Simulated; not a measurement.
# RhLi2O2, r2SCAN: a self-consistent calculation at fixed positions

Program: an electronic-structure code (development build), plane waves with its own PAW datasets. The cell is a known structure type with other elements put in, then strained and with its atoms displaced. It was generated, and needn't be a real material.

## Input

Lengths are in Å, energies in eV and positions fractional. Keys for the starting density, mixing and convergence are left out.

```yaml
crystal:
  lattice:
    - [-0.01822, 3.067982, -0.060545]
    - [3.624541, -0.022905, -0.067038]
    - [1.886994, 1.61772, -4.7802]
  atoms:
    - { symbol: Rh, position: [0.010191, 0.006506, 0.98818] }
    - { symbol: Li, position: [0.258993, 0.263576, 0.466161] }
    - { symbol: Li, position: [0.725402, 0.741058, 0.530288] }
    - { symbol: O, position: [0.631993, 0.145761, 0.723465] }
    - { symbol: O, position: [0.344742, 0.840748, 0.291836] }
kpoints:
  mp_grid: { grid: [6, 5, 4], shift: [0.5, 0.0, 0.5] }
magnetization:
  spin_polarized: false
scf:
  occupations: { method: fermi_dirac }
  lower_state_search: "off"
hamiltonian:
  pseudopotentials: { kind: paw }
  xc: r2scan
basis:
  ecutwfc: 500
```

## Result

- Free energy: -7964.1779 eV per cell, -1592.8356 eV per atom (its zero depends on the PAW datasets)
- Energy extrapolated to zero smearing: -7964.1046 eV per cell
- Valence electrons: 35
- k-points at the start of the run: 60
- Spin: not polarised

Electrons near each atom are the smooth valence density's integral over a sphere (radii in Å: Rh 1.40, Li 1.40, O 0.95). The spheres may overlap, only waves up to 11 Å⁻¹ are summed, and the values aren't ionic charges.

| Atom | Electrons |
|---|---|
| Rh 1 | 16.47 |
| Li 2 | 3.84 |
| Li 3 | 3.88 |
| O 4 | 5.78 |
| O 5 | 5.73 |

Long-wave Fourier components of the smooth valence density, as its integral over the cell times exp(-iG·r), in electrons:

| h k l | d, Å | Re | Im |
|---|---|---|---|
| 0 0 1 | 4.711 | 6.91 | 1.06 |
| 0 1 1 | 3.424 | 17.7 | 0.33 |
| 0 1 0 | 3.341 | 16.6 | -0.20 |
| 1 0 1 | 2.951 | 4.54 | -0.02 |
| 1 0 0 | 2.882 | 4.57 | -1.10 |
| 0 1 2 | 2.417 | 2.99 | 1.30 |
| 1 -1 0 | 2.356 | 4.32 | -0.21 |
| 0 0 2 | 2.356 | 4.76 | 1.99 |
| 0 1 -1 | 2.331 | 2.29 | -1.60 |
| 1 1 1 | 2.325 | 4.29 | -0.60 |
| 1 0 2 | 2.239 | 15.1 | 0.61 |
| 1 0 -1 | 2.151 | 14.4 | -0.28 |
| 1 1 2 | 2.131 | 5.29 | 0.17 |
| 1 -1 1 | 2.113 | 6.02 | 0.12 |

This state isn't known to be the ground state.
